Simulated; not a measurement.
# Bi2Cd2I2Se4, PBE: a self-consistent calculation at fixed positions

Program: an electronic-structure code (development build), plane waves with its own PAW datasets. The cell matches entry 4001496 of the Crystallography Open Database, at 1.000 times its volume per atom.

## Input

Lengths are in Å, energies in eV and positions fractional. Keys for the starting density, mixing and convergence are left out.

```yaml
crystal:
  lattice:
    - [0.0, 4.192067, 0.0]
    - [6.82961, -2.096034, 0.0]
    - [0.156553, 0.0, -10.191964]
  atoms:
    - { symbol: Bi, position: [0.28679, 0.57358, 0.31286] }
    - { symbol: Bi, position: [0.71321, 0.42642, 0.68714] }
    - { symbol: Cd, position: [0.0, 0.0, 0.5] }
    - { symbol: Cd, position: [0.0, 0.0, 0.0] }
    - { symbol: I, position: [0.36088, 0.72176, 0.9234] }
    - { symbol: I, position: [0.63912, 0.27824, 0.0766] }
    - { symbol: Se, position: [0.92128, 0.84256, 0.25835] }
    - { symbol: Se, position: [0.07872, 0.15744, 0.74165] }
    - { symbol: Se, position: [0.35803, 0.71606, 0.55798] }
    - { symbol: Se, position: [0.64197, 0.28394, 0.44202] }
kpoints:
  mp_grid: { grid: [5, 3, 2], shift: [0.0, 0.5, 0.0] }
magnetization:
  spin_polarized: false
scf:
  occupations: { method: cold, width: 0.0516 }
  lower_state_search: "off"
hamiltonian:
  pseudopotentials: { kind: paw }
  xc: pbe
basis:
  ecutwfc: 420
```

## Result

- Free energy: -78208.7284 eV per cell, -7820.8728 eV per atom (its zero depends on the PAW datasets)
- Energy extrapolated to zero smearing: -78208.7284 eV per cell
- Valence electrons: 168
- k-points at the start of the run: 16
- Spin: not polarised

Electrons near each atom are the smooth valence density's integral over a sphere (radii in Å: Bi 1.40, Cd 1.40, I 1.40, Se 1.40). The spheres may overlap, only waves up to 11 Å⁻¹ are summed, and the values aren't ionic charges.

| Atom | Electrons |
|---|---|
| Bi 1 | 12.67 |
| Bi 2 | 12.67 |
| Cd 3 | 18.63 |
| Cd 4 | 18.61 |
| I 5 | 15.10 |
| I 6 | 15.10 |
| Se 7 | 14.99 |
| Se 8 | 14.99 |
| Se 9 | 14.99 |
| Se 10 | 14.99 |

Long-wave Fourier components of the smooth valence density, as its integral over the cell times exp(-iG·r), in electrons:

| h k l | d, Å | Re | Im |
|---|---|---|---|
| 0 0 1 | 10.192 | -12.5 | 0.00 |
| 0 1 0 | 6.829 | 18.0 | 0.00 |
| 0 1 1 | 5.714 | 19.1 | 0.00 |
| 0 1 -1 | 5.633 | -1.97 | 0.00 |
| 0 0 2 | 5.096 | 27.0 | 0.00 |
| 0 1 2 | 4.114 | 11.5 | 0.00 |
| 0 1 -2 | 4.054 | 36.0 | 0.00 |
| 1 -1 0 | 4.008 | 17.2 | 0.00 |
| 1 0 0 | 4.008 | 17.2 | 0.00 |
| 1 0 1 | 3.735 | 11.2 | 0.00 |
| 1 -1 -1 | 3.735 | 11.2 | 0.00 |
| 1 -1 1 | 3.724 | -8.47 | 0.00 |
| 1 0 -1 | 3.724 | -8.47 | 0.00 |
| 0 2 0 | 3.414 | -12.1 | 0.00 |

This state isn't known to be the ground state.
